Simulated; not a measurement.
# NdP2Re2, r2SCAN: a self-consistent calculation at fixed positions

Program: an electronic-structure code (development build), plane waves with its own PAW datasets. The cell is disordered. It was generated, and needn't be a real material.

## Input

Lengths are in Å, energies in eV and positions fractional. Keys for the starting density, mixing and convergence are left out.

```yaml
crystal:
  lattice:
    - [5.002761, 0.628353, 0.220814]
    - [-0.33431, 4.206288, -0.859993]
    - [1.380397, 0.218746, 3.977624]
  atoms:
    - { symbol: Nd, position: [0.348752, 0.34106, 0.837992] }
    - { symbol: P, position: [0.89848, 0.478422, 0.647317] }
    - { symbol: P, position: [0.335969, 0.888626, 0.238242] }
    - { symbol: Re, position: [0.768255, 0.678093, 0.249012] }
    - { symbol: Re, position: [0.881013, 0.003543, 0.770258] }
kpoints:
  mp_grid: { grid: [4, 4, 5], shift: [0.0, 0.0, 0.0] }
magnetization:
  spin_polarized: false
scf:
  occupations: { method: fermi_dirac }
  lower_state_search: standard
hamiltonian:
  pseudopotentials: { kind: paw }
  xc: r2scan
basis:
  ecutwfc: 500
```

## Result

- Free energy: -30622.6176 eV per cell, -6124.5235 eV per atom (its zero depends on the PAW datasets)
- Energy extrapolated to zero smearing: -30622.4745 eV per cell
- Valence electrons: 54
- k-points at the start of the run: 42
- Spin: not polarised

Electrons near each atom are the smooth valence density's integral over a sphere (radii in Å: Nd 1.40, P 1.39, Re 1.40). The spheres may overlap, only waves up to 11 Å⁻¹ are summed, and the values aren't ionic charges.

| Atom | Electrons |
|---|---|
| Nd 1 | 11.86 |
| P 2 | 5.86 |
| P 3 | 4.92 |
| Re 4 | 14.07 |
| Re 5 | 14.24 |

Long-wave Fourier components of the smooth valence density, as its integral over the cell times exp(-iG·r), in electrons:

| h k l | d, Å | Re | Im |
|---|---|---|---|
| 1 0 0 | 4.658 | 4.95 | 10.4 |
| 0 1 0 | 4.225 | 0.48 | 3.31 |
| 0 0 1 | 3.841 | 4.44 | 6.69 |
| 1 0 1 | 3.753 | 2.57 | 1.31 |
| 1 1 0 | 3.308 | -5.64 | 6.18 |
| 0 1 -1 | 3.157 | -14.2 | -8.90 |
| 1 -1 0 | 2.977 | 16.0 | -0.43 |
| 1 -1 1 | 2.958 | -4.68 | 5.73 |
| 1 1 1 | 2.675 | -11.9 | 13.2 |
| 0 1 1 | 2.606 | 11.3 | 3.49 |
| 1 0 -1 | 2.526 | -5.62 | -5.14 |
| 2 0 1 | 2.451 | -9.49 | 8.77 |
| 1 1 -1 | 2.366 | 9.95 | -5.13 |
| 2 0 0 | 2.329 | -6.90 | 13.0 |

This state isn't known to be the ground state.
